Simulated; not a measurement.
# Co2B2Nd, PBE +U: a self-consistent calculation at fixed positions

Program: an electronic-structure code (development build), plane waves with its own PAW datasets. The cell matches entry 1511000 of the Crystallography Open Database, at 1.027 times its volume per atom.

## Input

Lengths are in Å, energies in eV and positions fractional. Keys for the starting density, mixing and convergence are left out.

```yaml
crystal:
  lattice:
    - [0.0, 3.617981, 0.0]
    - [3.617981, 0.0, 0.0]
    - [1.808991, 1.808991, -4.916964]
  atoms:
    - { symbol: Co, position: [0.75, 0.25, 0.5] }
    - { symbol: Co, position: [0.25, 0.75, 0.5] }
    - { symbol: B, position: [0.375, 0.375, 0.25] }
    - { symbol: B, position: [0.625, 0.625, 0.75] }
    - { symbol: Nd, position: [0.0, 0.0, 0.0] }
kpoints:
  mp_grid: { grid: [5, 5, 4], shift: [0.0, 0.0, 0.5] }
magnetization:
  spin_polarized: false
scf:
  occupations: { method: fermi_dirac }
hamiltonian:
  pseudopotentials: { kind: paw }
  xc: pbe
  hubbard:
    projectors: all-electron-ortho-atomic
    sites:
      - { species: Co, l: d, u_eff: 1.64 }
      - { species: Nd, l: f, u_eff: 2.97 }
basis:
  ecutwfc: 420
```

## Result

- Free energy: -17890.4306 eV per cell, -3578.0861 eV per atom (its zero depends on the PAW datasets)
- Energy extrapolated to zero smearing: -17890.3359 eV per cell
- Valence electrons: 54
- k-points at the start of the run: 50 (the crystal's symmetry wasn't imposed)
- Spin: not polarised

Electrons near each atom are the smooth valence density's integral over a sphere (radii in Å: Co 1.39, B 1.15, Nd 1.40). The spheres may overlap, only waves up to 11 Å⁻¹ are summed, and the values aren't ionic charges.

| Atom | Electrons |
|---|---|
| Co 1 | 17.06 |
| Co 2 | 17.06 |
| B 3 | 2.70 |
| B 4 | 2.70 |
| Nd 5 | 11.65 |

Eigenvalues of the Hubbard occupation matrices (for one spin):

- Co 1 3d: 0.71 0.78 0.79 0.80 0.85
- Co 2 3d: 0.71 0.78 0.79 0.80 0.85
- Nd 5 4f: 0.01 0.01 0.02 0.02 0.03 0.53 0.96

Long-wave Fourier components of the smooth valence density, as its integral over the cell times exp(-iG·r), in electrons:

| h k l | d, Å | Re | Im |
|---|---|---|---|
| 0 0 1 | 4.917 | -20.0 | 0.00 |
| 0 1 1 | 3.396 | 5.24 | 0.00 |
| 1 0 1 | 3.396 | 5.24 | 0.00 |
| 0 1 0 | 3.396 | 5.24 | 0.00 |
| 1 0 0 | 3.396 | 5.25 | 0.00 |
| 1 -1 0 | 2.558 | -15.8 | 0.00 |
| 1 1 1 | 2.558 | -15.8 | 0.00 |
| 0 0 2 | 2.458 | 25.2 | 0.00 |
| 0 1 2 | 2.429 | 5.95 | 0.00 |
| 1 0 2 | 2.429 | 5.97 | 0.00 |
| 0 1 -1 | 2.429 | 5.95 | 0.00 |
| 1 0 -1 | 2.429 | 5.99 | 0.00 |
| 1 1 2 | 2.269 | 25.3 | 0.00 |
| 1 -1 1 | 2.269 | 25.3 | 0.00 |

This state isn't known to be the ground state.
